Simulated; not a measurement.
# Sb2Te4Sn, a composed functional: a self-consistent calculation at fixed positions

Program: an electronic-structure code (development build), plane waves with its own PAW datasets. The cell is a crystal's, with a point defect. It was generated, and needn't be a real material.

## Input

Lengths are in Å, energies in eV and positions fractional. Keys for the starting density, mixing and convergence are left out.

```yaml
crystal:
  lattice:
    - [4.21932, -0.001791, -0.011426]
    - [-2.111211, 3.61118, -0.00219]
    - [-2.147025, 1.174894, 13.558656]
  atoms:
    - { symbol: Sb, position: [0.388855, 0.509658, 0.307746] }
    - { symbol: Te, position: [0.53401, 0.441846, 0.69925] }
    - { symbol: Te, position: [0.127277, 0.816502, 0.423733] }
    - { symbol: Te, position: [0.874298, 0.169148, 0.579911] }
    - { symbol: Sn, position: [0.975771, 0.031002, 0.995053] }
    - { symbol: Sb, position: [0.26779, 0.678164, 0.88002] }
    - { symbol: Te, position: [0.674469, 0.273993, 0.150747] }
kpoints:
  mp_grid: { grid: [3, 3, 1], shift: [0, 0, 0] }
magnetization:
  spin_polarized: false
scf:
  occupations: { method: fermi_dirac }
hamiltonian:
  pseudopotentials: { kind: paw }
  xc: { exchange: pbe, correlation: pbe, exx: { coeff: 0.412 } }
basis:
  ecutwfc: 420
```

## Result

The hybrid ran on the mesh above. Its free energy and density were then corrected to a 5×5×2 mesh, by adding the change that a PBE run showed between the two meshes.

- Free energy: -46951.8614 eV per cell, -6707.4088 eV per atom (its zero depends on the PAW datasets)
- Valence electrons: 108
- k-points at the start of the run: 5
- Spin: not polarised

Electrons near each atom are the smooth valence density's integral over a sphere (radii in Å: Sb 1.40, Te 1.40, Sn 1.40). The spheres may overlap, only waves up to 11 Å⁻¹ are summed, and the values aren't ionic charges.

| Atom | Electrons |
|---|---|
| Sb 1 | 12.95 |
| Te 2 | 13.98 |
| Te 3 | 14.14 |
| Te 4 | 14.05 |
| Sn 5 | 12.18 |
| Sb 6 | 13.09 |
| Te 7 | 14.03 |

Long-wave Fourier components of the smooth valence density, as its integral over the cell times exp(-iG·r), in electrons:

| h k l | d, Å | Re | Im |
|---|---|---|---|
| 0 0 1 | 13.555 | -4.11 | -0.77 |
| 0 0 2 | 6.778 | 3.06 | 0.55 |
| 0 0 3 | 4.518 | 9.03 | 4.57 |
| 1 -1 -1 | 3.631 | 4.64 | -1.00 |
| 1 0 0 | 3.625 | 0.02 | -3.37 |
| 0 1 0 | 3.598 | -7.31 | -6.04 |
| 1 0 -1 | 3.589 | -0.97 | 0.47 |
| 1 -1 0 | 3.586 | 0.71 | 3.62 |
| 0 1 1 | 3.552 | 1.63 | -1.91 |
| 1 -1 -2 | 3.433 | -2.66 | 5.61 |
| 1 0 1 | 3.421 | -2.45 | 2.26 |
| 0 1 -1 | 3.407 | 4.57 | 0.14 |
| 0 0 4 | 3.389 | -12.8 | 9.31 |
| 1 0 -2 | 3.332 | -3.99 | -4.35 |

This state isn't known to be the ground state.
